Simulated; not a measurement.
# Tl3La3Mg3, r2SCAN: a self-consistent calculation at fixed positions

Program: an electronic-structure code (development build), plane waves with its own PAW datasets. The cell is a known structure type with other elements put in, at an estimated volume. It was generated, and needn't be a real material.

## Input

Lengths are in Å, energies in eV and positions fractional. Keys for the starting density, mixing and convergence are left out.

```yaml
crystal:
  lattice:
    - [3.89777, 6.751134, 0.0]
    - [-3.89777, 6.751134, 0.0]
    - [0.0, 0.0, 4.777293]
  atoms:
    - { symbol: Tl, position: [0.3333, 0.3334, 0.5] }
    - { symbol: Tl, position: [0.6667, 0.6666, 0.5] }
    - { symbol: Tl, position: [0.0, 0.0, 0.0] }
    - { symbol: La, position: [0.57295, 0.42705, 0.0] }
    - { symbol: La, position: [0.42705, 0.0, 0.0] }
    - { symbol: La, position: [0.0, 0.57295, 0.0] }
    - { symbol: Mg, position: [0.2437, 0.7563, 0.5] }
    - { symbol: Mg, position: [0.7563, 0.0, 0.5] }
    - { symbol: Mg, position: [0.0, 0.2437, 0.5] }
kpoints:
  mp_grid: { grid: [3, 3, 4], shift: [0.0, 0.0, 0.0] }
magnetization:
  spin_polarized: false
scf:
  occupations: { method: fermi_dirac }
  lower_state_search: "off"
hamiltonian:
  pseudopotentials: { kind: paw }
  xc: r2scan
basis:
  ecutwfc: 500
```

## Result

- Free energy: -58953.3080 eV per cell, -6550.3676 eV per atom (its zero depends on the PAW datasets)
- Energy extrapolated to zero smearing: -58953.2610 eV per cell
- Valence electrons: 102
- k-points at the start of the run: 12
- Spin: not polarised

Electrons near each atom are the smooth valence density's integral over a sphere (radii in Å: Tl 1.40, La 1.40, Mg 1.40). The spheres may overlap, only waves up to 11 Å⁻¹ are summed, and the values aren't ionic charges.

| Atom | Electrons |
|---|---|
| Tl 1 | 11.52 |
| Tl 2 | 11.52 |
| Tl 3 | 11.45 |
| La 4 | 8.16 |
| La 5 | 8.16 |
| La 6 | 8.16 |
| Mg 7 | 8.87 |
| Mg 8 | 8.87 |
| Mg 9 | 8.87 |

Long-wave Fourier components of the smooth valence density, as its integral over the cell times exp(-iG·r), in electrons:

| h k l | d, Å | Re | Im |
|---|---|---|---|
| 0 1 0 | 6.751 | 2.85 | 0.00 |
| 1 0 0 | 6.751 | 2.86 | 0.00 |
| 1 1 0 | 6.751 | 2.86 | 0.00 |
| 0 0 1 | 4.777 | -14.3 | 0.00 |
| 0 1 1 | 3.900 | 4.63 | 0.00 |
| 0 1 -1 | 3.900 | 4.63 | 0.00 |
| 1 0 1 | 3.900 | 4.62 | 0.00 |
| 1 0 -1 | 3.900 | 4.62 | 0.00 |
| 1 1 1 | 3.900 | 4.62 | 0.00 |
| 1 1 -1 | 3.900 | 4.62 | 0.00 |
| 1 2 0 | 3.898 | 12.6 | 5.52 |
| 1 -1 0 | 3.898 | 12.6 | 5.52 |
| 2 1 0 | 3.898 | 12.6 | -5.52 |
| 0 2 0 | 3.376 | 3.00 | 0.00 |

This state isn't known to be the ground state.
